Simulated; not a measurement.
# Cs4F8O2Te2, a composed functional: a self-consistent calculation at fixed positions

Program: an electronic-structure code (development build), plane waves with its own PAW datasets. The cell is strained, with displaced atoms. It was generated, and needn't be a real material.

## Input

Lengths are in Å, energies in eV and positions fractional. Keys for the starting density, mixing and convergence are left out.

```yaml
crystal:
  lattice:
    - [6.401824, 0.01717, -0.063399]
    - [3.182139, -7.026834, 0.012708]
    - [0.067906, 0.043502, -6.891218]
  atoms:
    - { symbol: Cs, position: [0.570723, 0.873093, 0.752241] }
    - { symbol: Cs, position: [0.441538, 0.126704, 0.243121] }
    - { symbol: F, position: [0.107089, 0.211924, 0.949341] }
    - { symbol: F, position: [0.873721, 0.782846, 0.447278] }
    - { symbol: F, position: [0.330214, 0.789472, 0.05343] }
    - { symbol: F, position: [0.688198, 0.214235, 0.545341] }
    - { symbol: F, position: [0.891309, 0.774813, 0.036871] }
    - { symbol: F, position: [0.111233, 0.210423, 0.541864] }
    - { symbol: F, position: [0.655608, 0.223302, 0.948225] }
    - { symbol: F, position: [0.333014, 0.79058, 0.438883] }
    - { symbol: Cs, position: [0.255686, 0.515058, 0.750363] }
    - { symbol: Cs, position: [0.766124, 0.483788, 0.25978] }
    - { symbol: O, position: [0.757065, 0.465221, 0.75267] }
    - { symbol: O, position: [0.231272, 0.545628, 0.239002] }
    - { symbol: Te, position: [0.880001, 0.221564, 0.743483] }
    - { symbol: Te, position: [0.108254, 0.793337, 0.246258] }
kpoints:
  mp_grid: { grid: [3, 3, 3], shift: [0.0, 0.5, 0.0] }
magnetization:
  spin_polarized: false
scf:
  occupations: { method: fermi_dirac }
  lower_state_search: "off"
hamiltonian:
  pseudopotentials: { kind: paw }
  xc: { exchange: pbe, correlation: none }
basis:
  ecutwfc: 420
```

## Result

- Free energy: -43689.5207 eV per cell, -2730.5950 eV per atom (its zero depends on the PAW datasets)
- Energy extrapolated to zero smearing: -43689.5207 eV per cell
- Valence electrons: 136
- k-points at the start of the run: 14
- Spin: not polarised

Electrons near each atom are the smooth valence density's integral over a sphere (radii in Å: Cs 1.40, F 0.96, O 0.95, Te 1.40). The spheres may overlap, only waves up to 11 Å⁻¹ are summed, and the values aren't ionic charges.

| Atom | Electrons |
|---|---|
| Cs 1 | 6.72 |
| Cs 2 | 6.72 |
| F 3 | 6.73 |
| F 4 | 6.73 |
| F 5 | 6.78 |
| F 6 | 6.80 |
| F 7 | 6.73 |
| F 8 | 6.75 |
| F 9 | 6.76 |
| F 10 | 6.75 |
| Cs 11 | 6.70 |
| Cs 12 | 6.70 |
| O 13 | 5.86 |
| O 14 | 5.82 |
| Te 15 | 15.28 |
| Te 16 | 15.02 |

Long-wave Fourier components of the smooth valence density, as its integral over the cell times exp(-iG·r), in electrons:

| h k l | d, Å | Re | Im |
|---|---|---|---|
| 0 1 0 | 7.035 | 2.50 | 0.07 |
| 0 0 1 | 6.890 | 0.41 | -0.56 |
| 1 0 0 | 5.838 | 16.8 | 1.81 |
| 1 1 0 | 5.815 | 19.3 | -1.34 |
| 0 1 -1 | 4.954 | -33.5 | 2.52 |
| 0 1 1 | 4.892 | 32.1 | -0.19 |
| 1 0 1 | 4.506 | -23.4 | -3.04 |
| 1 1 1 | 4.472 | 18.5 | 2.66 |
| 1 1 -1 | 4.416 | -19.3 | 1.75 |
| 1 0 -1 | 4.404 | 21.7 | -1.23 |
| 1 -1 0 | 3.792 | -21.3 | -1.28 |
| 1 2 0 | 3.774 | -20.6 | -2.58 |
| 0 2 0 | 3.518 | -44.3 | 0.98 |
| 0 0 2 | 3.445 | -7.43 | 0.83 |

This state isn't known to be the ground state.
